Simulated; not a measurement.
# Mn2P2Ca2, r2SCAN: a self-consistent calculation at fixed positions

Program: an electronic-structure code (development build), plane waves with its own PAW datasets. The cell is a known structure type with other elements put in, at an estimated volume. It was generated, and needn't be a real material.

## Input

Lengths are in Å, energies in eV and positions fractional. Keys for the starting density, mixing and convergence are left out.

```yaml
crystal:
  lattice:
    - [4.53027, 0.0, 0.0]
    - [0.0, 4.53027, 0.0]
    - [0.0, 0.0, 6.529595]
  atoms:
    - { symbol: Mn, position: [0.0, 0.0, 0.0] }
    - { symbol: Mn, position: [0.5, 0.5, 0.0] }
    - { symbol: P, position: [0.0, 0.5, 0.7638] }
    - { symbol: P, position: [0.5, 0.0, 0.2362] }
    - { symbol: Ca, position: [0.0, 0.0, 0.5] }
    - { symbol: Ca, position: [0.5, 0.5, 0.5] }
kpoints:
  mp_grid: { grid: [4, 4, 3], shift: [0.0, 0.0, 0.0] }
magnetization:
  spin_polarized: false
scf:
  occupations: { method: fermi_dirac }
  lower_state_search: "off"
hamiltonian:
  pseudopotentials: { kind: paw }
  xc: r2scan
basis:
  ecutwfc: 500
```

## Result

- Free energy: -12967.1175 eV per cell, -2161.1862 eV per atom (its zero depends on the PAW datasets)
- Energy extrapolated to zero smearing: -12966.9465 eV per cell
- Valence electrons: 60
- k-points at the start of the run: 12
- Spin: not polarised

Electrons near each atom are the smooth valence density's integral over a sphere (radii in Å: Mn 1.40, P 1.39, Ca 1.40). The spheres may overlap, only waves up to 11 Å⁻¹ are summed, and the values aren't ionic charges.

| Atom | Electrons |
|---|---|
| Mn 1 | 13.96 |
| Mn 2 | 13.96 |
| P 3 | 4.48 |
| P 4 | 4.48 |
| Ca 5 | 8.56 |
| Ca 6 | 8.56 |

Long-wave Fourier components of the smooth valence density, as its integral over the cell times exp(-iG·r), in electrons:

| h k l | d, Å | Re | Im |
|---|---|---|---|
| 0 0 1 | 6.530 | 11.3 | 0.00 |
| 0 1 1 | 3.722 | 0.00 | -5.26 |
| 0 1 -1 | 3.722 | 0.00 | 5.26 |
| 1 0 1 | 3.722 | 0.00 | 5.26 |
| 1 0 -1 | 3.722 | 0.00 | -5.26 |
| 0 0 2 | 3.265 | 29.4 | 0.00 |
| 1 1 0 | 3.203 | 29.2 | 0.00 |
| 1 -1 0 | 3.203 | 29.2 | 0.00 |
| 1 1 1 | 2.876 | 9.16 | 0.00 |
| 1 1 -1 | 2.876 | 9.16 | 0.00 |
| 1 -1 1 | 2.876 | 9.16 | 0.00 |
| 1 -1 -1 | 2.876 | 9.16 | 0.00 |
| 0 1 2 | 2.649 | 0.00 | -0.16 |
| 0 1 -2 | 2.649 | 0.00 | 0.16 |

This state isn't known to be the ground state.
